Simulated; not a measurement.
# K4O6Te2, r2SCAN: a self-consistent calculation at fixed positions

Program: an electronic-structure code (development build), plane waves with its own PAW datasets. The cell is a slab in vacuum. It was generated, and needn't be a real material.

## Input

Lengths are in Å, energies in eV and positions fractional. Keys for the starting density, mixing and convergence are left out.

```yaml
crystal:
  lattice:
    - [6.102711, 0.0, 0.0]
    - [3.043353, -5.441026, 0.0]
    - [0.0, 0.0, 23.4646346]
  atoms:
    - { symbol: K, position: [0.011074, 0.964294, 0.553503] }
    - { symbol: O, position: [0.142808, 0.214144, 0.63775272] }
    - { symbol: O, position: [0.315544, 0.544836, 0.63420195] }
    - { symbol: O, position: [0.637118, 0.070698, 0.63738951] }
    - { symbol: O, position: [0.917678, 0.705116, 0.47589786] }
    - { symbol: O, position: [0.751103, 0.352909, 0.4779526] }
    - { symbol: O, position: [0.381498, 0.885786, 0.47454181] }
    - { symbol: K, position: [0.359783, 0.318413, 0.43724514] }
    - { symbol: K, position: [0.659053, 0.665954, 0.36224728] }
    - { symbol: Te, position: [0.366714, 0.28865, 0.59955017] }
    - { symbol: Te, position: [0.684786, 0.633267, 0.51223561] }
    - { symbol: K, position: [0.005403, 0.98588, 0.40238801] }
kpoints:
  mp_grid: { grid: [4, 4, 1], shift: [0.5, 0.0, 0.0] }
magnetization:
  spin_polarized: false
scf:
  occupations: { method: fermi_dirac }
  lower_state_search: "off"
hamiltonian:
  pseudopotentials: { kind: paw }
  xc: r2scan
efield:
  axis: 3
  dipole_correction: true
  amplitude: -0.131
basis:
  ecutwfc: 500
```

## Result

- Free energy: -23565.4239 eV per cell, -1963.7853 eV per atom (its zero depends on the PAW datasets)
- Energy extrapolated to zero smearing: -23565.2788 eV per cell
- Valence electrons: 104
- k-points at the start of the run: 8
- Spin: not polarised

Electrons near each atom are the smooth valence density's integral over a sphere (radii in Å: K 1.40, O 0.95, Te 1.40). The spheres may overlap, only waves up to 11 Å⁻¹ are summed, and the values aren't ionic charges.

| Atom | Electrons |
|---|---|
| K 1 | 7.85 |
| O 2 | 5.56 |
| O 3 | 5.80 |
| O 4 | 5.66 |
| O 5 | 5.71 |
| O 6 | 5.80 |
| O 7 | 5.66 |
| K 8 | 7.84 |
| K 9 | 7.81 |
| Te 10 | 15.60 |
| Te 11 | 14.84 |
| K 12 | 7.85 |

Long-wave Fourier components of the smooth valence density, as its integral over the cell times exp(-iG·r), in electrons:

| h k l | d, Å | Re | Im |
|---|---|---|---|
| 0 0 1 | 23.465 | -87.5 | 9.30 |
| 0 0 2 | 11.732 | 48.3 | -12.2 |
| 0 0 3 | 7.822 | -9.10 | 6.23 |
| 0 0 4 | 5.866 | -11.0 | 5.31 |
| 0 1 0 | 5.441 | -3.90 | -2.71 |
| 1 0 0 | 5.326 | -9.40 | 1.23 |
| 1 1 0 | 5.319 | -6.18 | 0.82 |
| 0 1 1 | 5.300 | 17.9 | 0.46 |
| 0 1 -1 | 5.300 | -10.1 | -0.38 |
| 1 0 1 | 5.194 | 18.4 | -7.45 |
| 1 0 -1 | 5.194 | -4.53 | 1.18 |
| 1 1 1 | 5.188 | -7.79 | -2.33 |
| 1 1 -1 | 5.188 | 16.9 | 4.98 |
| 0 1 2 | 4.936 | -22.7 | 6.73 |

This state isn't known to be the ground state.
